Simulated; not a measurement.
# EuB6, PBE: a self-consistent calculation at fixed positions

Program: an electronic-structure code (development build), plane waves with its own PAW datasets. The cell matches entry 1008905 of the Crystallography Open Database, at 0.971 times its volume per atom.

## Input

Lengths are in Å, energies in eV and positions fractional. Keys for the starting density, mixing and convergence are left out.

```yaml
crystal:
  lattice:
    - [4.14856821, 0.0, 0.0]
    - [0.0, 4.14856821, 0.0]
    - [0.0, 0.0, 4.14856821]
  atoms:
    - { symbol: Eu, position: [0.0, 0.0, 0.0] }
    - { symbol: B, position: [0.2043, 0.5, 0.5] }
    - { symbol: B, position: [0.5, 0.2043, 0.5] }
    - { symbol: B, position: [0.7957, 0.5, 0.5] }
    - { symbol: B, position: [0.5, 0.7957, 0.5] }
    - { symbol: B, position: [0.5, 0.5, 0.2043] }
    - { symbol: B, position: [0.5, 0.5, 0.7957] }
kpoints:
  mp_grid: { grid: [4, 4, 4], shift: [0.5, 0.5, 0.5] }
magnetization:
  spin_polarized: true
scf:
  occupations: { method: fermi_dirac }
hamiltonian:
  pseudopotentials: { kind: paw }
  xc: pbe
basis:
  ecutwfc: 420
```

## Result

- Free energy: -9705.3400 eV per cell, -1386.4771 eV per atom (its zero depends on the PAW datasets)
- Energy extrapolated to zero smearing: -9705.3018 eV per cell
- Valence electrons: 35
- k-points at the start of the run: 4
- Spin: collinear
- Total spin moment of the cell: about 6.9 μB

Electrons near each atom are the smooth valence density's integral over a sphere (radii in Å: Eu 1.40, B 1.15). The spheres may overlap, only waves up to 11 Å⁻¹ are summed, and the values aren't ionic charges. The spin moments are the program's own, from other spheres that don't overlap.

| Atom | Electrons | Spin moment, μB |
|---|---|---|
| Eu 1 | 14.75 | 6.68 |
| B 2 | 3.62 | 0.00 |
| B 3 | 3.62 | 0.00 |
| B 4 | 3.62 | 0.00 |
| B 5 | 3.62 | 0.00 |
| B 6 | 3.62 | 0.00 |
| B 7 | 3.62 | 0.00 |

Long-wave Fourier components of the smooth valence density, as its integral over the cell times exp(-iG·r), in electrons:

| h k l | d, Å | Re | Im |
|---|---|---|---|
| 0 0 1 | 4.149 | 5.16 | 0.00 |
| 0 1 0 | 4.149 | 5.16 | 0.00 |
| 1 0 0 | 4.149 | 5.16 | 0.00 |
| 0 1 1 | 2.933 | 10.7 | 0.00 |
| 0 1 -1 | 2.933 | 10.7 | 0.00 |
| 1 0 1 | 2.933 | 10.7 | 0.00 |
| 1 0 -1 | 2.933 | 10.7 | 0.00 |
| 1 1 0 | 2.933 | 10.7 | 0.00 |
| 1 -1 0 | 2.933 | 10.7 | 0.00 |
| 1 1 1 | 2.395 | 9.39 | 0.00 |
| 1 1 -1 | 2.395 | 9.39 | 0.00 |
| 1 -1 1 | 2.395 | 9.39 | 0.00 |
| 1 -1 -1 | 2.395 | 9.39 | 0.00 |
| 0 0 2 | 2.074 | 7.78 | 0.00 |

This state isn't known to be the ground state.
